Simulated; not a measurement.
# Cr2B2S4Nd2, PBE: a self-consistent calculation at fixed positions

Program: an electronic-structure code (development build), plane waves with its own PAW datasets. The cell is disordered. It was generated, and needn't be a real material.

## Input

Lengths are in Å, energies in eV and positions fractional. Keys for the starting density, mixing and convergence are left out.

```yaml
crystal:
  lattice:
    - [5.203011, 0.447005, 0.243885]
    - [0.858499, 5.460977, 0.247588]
    - [0.077688, -0.868748, 6.492327]
  atoms:
    - { symbol: Cr, position: [0.80672, 0.013642, 0.437777] }
    - { symbol: Cr, position: [0.76648, 0.254904, 0.102373] }
    - { symbol: B, position: [0.747585, 0.953658, 0.830688] }
    - { symbol: B, position: [0.63865, 0.730349, 0.030037] }
    - { symbol: S, position: [0.948536, 0.571907, 0.29073] }
    - { symbol: S, position: [0.202514, 0.173542, 0.29496] }
    - { symbol: Nd, position: [0.344895, 0.835124, 0.618974] }
    - { symbol: Nd, position: [0.94502, 0.439898, 0.705398] }
    - { symbol: S, position: [0.258623, 0.762006, 0.179302] }
    - { symbol: S, position: [0.343487, 0.2145, 0.966435] }
kpoints:
  mp_grid: { grid: [4, 4, 3], shift: [0.0, 0.0, 0.5] }
magnetization:
  spin_polarized: false
scf:
  occupations: { method: fermi_dirac }
  lower_state_search: "off"
hamiltonian:
  pseudopotentials: { kind: paw }
  xc: pbe
basis:
  ecutwfc: 420
```

## Result

- Free energy: -25329.4492 eV per cell, -2532.9449 eV per atom (its zero depends on the PAW datasets)
- Energy extrapolated to zero smearing: -25328.8011 eV per cell
- Valence electrons: 86
- k-points at the start of the run: 26
- Spin: not polarised

Electrons near each atom are the smooth valence density's integral over a sphere (radii in Å: Cr 1.40, B 1.15, S 1.32, Nd 1.40). The spheres may overlap, only waves up to 11 Å⁻¹ are summed, and the values aren't ionic charges.

| Atom | Electrons |
|---|---|
| Cr 1 | 13.15 |
| Cr 2 | 13.19 |
| B 3 | 2.48 |
| B 4 | 2.43 |
| S 5 | 5.52 |
| S 6 | 5.52 |
| Nd 7 | 11.60 |
| Nd 8 | 11.62 |
| S 9 | 5.44 |
| S 10 | 5.37 |

Long-wave Fourier components of the smooth valence density, as its integral over the cell times exp(-iG·r), in electrons:

| h k l | d, Å | Re | Im |
|---|---|---|---|
| 0 0 1 | 6.511 | -5.15 | -4.77 |
| 0 1 0 | 5.344 | 8.66 | -6.93 |
| 1 0 0 | 5.062 | 10.7 | 11.2 |
| 0 1 -1 | 4.347 | -3.13 | -6.70 |
| 1 1 0 | 4.231 | 4.52 | -6.62 |
| 1 0 1 | 4.138 | 0.08 | 0.13 |
| 0 1 1 | 3.944 | -15.9 | -17.2 |
| 1 0 -1 | 3.868 | -11.8 | 4.00 |
| 1 1 -1 | 3.581 | -6.76 | 7.91 |
| 1 1 1 | 3.515 | 10.3 | -11.8 |
| 1 -1 0 | 3.293 | -20.2 | 8.38 |
| 0 0 2 | 3.256 | 0.74 | -10.7 |
| 1 -1 1 | 3.073 | -0.88 | -12.2 |
| 0 1 -2 | 2.911 | 12.5 | -9.73 |

This state isn't known to be the ground state.
